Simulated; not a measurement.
# NdB2Ru3, PBE: a self-consistent calculation at fixed positions

Program: an electronic-structure code (development build), plane waves with its own PAW datasets. The cell matches entry 4331428 of the Crystallography Open Database, at 0.970 times its volume per atom.

## Input

Lengths are in Å, energies in eV and positions fractional. Keys for the starting density, mixing and convergence are left out.

```yaml
crystal:
  lattice:
    - [5.48262162, 0.0, 0.0]
    - [-2.74131081, 4.7480909, 0.0]
    - [0.0, 0.0, 2.97990088]
  atoms:
    - { symbol: Nd, position: [0.0, 0.0, 0.0], spin: 3, spin_axis: [0.44721, 0.0, 0.89443] }
    - { symbol: B, position: [0.3333, 0.6667, 0.0] }
    - { symbol: B, position: [0.6666, 0.3333, 0.0] }
    - { symbol: Ru, position: [0.5, 0.0, 0.5], spin: 2, spin_axis: [0.44721, 0.0, -0.89443] }
    - { symbol: Ru, position: [0.5, 0.5, 0.5], spin: 2, spin_axis: [0.44721, 0.0, 0.89443] }
    - { symbol: Ru, position: [0.0, 0.5, 0.5], spin: 2, spin_axis: [0.44721, 0.0, -0.89443] }
kpoints:
  mp_grid: { grid: [4, 4, 6], shift: [0.0, 0.0, 0.5] }
magnetization:
  noncollinear: true
  spin_orbit: false
scf:
  occupations: { method: fermi_dirac, width: 0.035 }
hamiltonian:
  pseudopotentials: { kind: paw }
  xc: pbe
basis:
  ecutwfc: 420
```

## Result

- Free energy: -25281.2829 eV per cell, -4213.5471 eV per atom (its zero depends on the PAW datasets)
- Energy extrapolated to zero smearing: -25281.2649 eV per cell
- Valence electrons: 68
- k-points at the start of the run: 30
- Spin: spinor wavefunctions
- Total spin moment of the cell: about (0.7, 0.0, 2.1) μB

Electrons near each atom are the smooth valence density's integral over a sphere (radii in Å: Nd 1.40, B 1.15, Ru 1.40). The spheres may overlap, only waves up to 11 Å⁻¹ are summed, and the values aren't ionic charges. The spin moments are the program's own, under a smooth weight round each atom that overlaps its neighbours', so an atom can show some of a neighbour's spin and they needn't add up to the total.

| Atom | Electrons | Spin moment (x, y, z), μB |
|---|---|---|
| Nd 1 | 11.75 | 0.86, 0.00, 2.69 |
| B 2 | 3.24 | -0.02, 0.00, -0.05 |
| B 3 | 3.24 | -0.02, 0.00, -0.05 |
| Ru 4 | 15.58 | -0.09, 0.00, -0.27 |
| Ru 5 | 15.58 | -0.09, 0.00, -0.27 |
| Ru 6 | 15.58 | -0.09, 0.00, -0.27 |

Long-wave Fourier components of the smooth valence density, as its integral over the cell times exp(-iG·r), in electrons:

| h k l | d, Å | Re | Im |
|---|---|---|---|
| 0 1 0 | 4.748 | -5.10 | 0.00 |
| 1 0 0 | 4.748 | -5.10 | 0.00 |
| 1 -1 0 | 4.748 | -5.10 | 0.00 |
| 0 0 1 | 2.980 | -19.5 | 0.00 |
| 1 1 0 | 2.741 | -0.84 | 0.00 |
| 1 -2 0 | 2.741 | -0.84 | 0.00 |
| 2 -1 0 | 2.741 | -0.84 | 0.00 |
| 0 1 1 | 2.524 | 12.1 | 0.00 |
| 0 1 -1 | 2.524 | 12.1 | 0.00 |
| 1 0 1 | 2.524 | 12.1 | 0.00 |
| 1 0 -1 | 2.524 | 12.1 | 0.00 |
| 1 -1 1 | 2.524 | 12.1 | 0.00 |
| 1 -1 -1 | 2.524 | 12.1 | 0.00 |
| 0 2 0 | 2.374 | 25.9 | 0.00 |

This state isn't known to be the ground state. An open f shell has many self-consistent states, and a run often ends in a higher one.
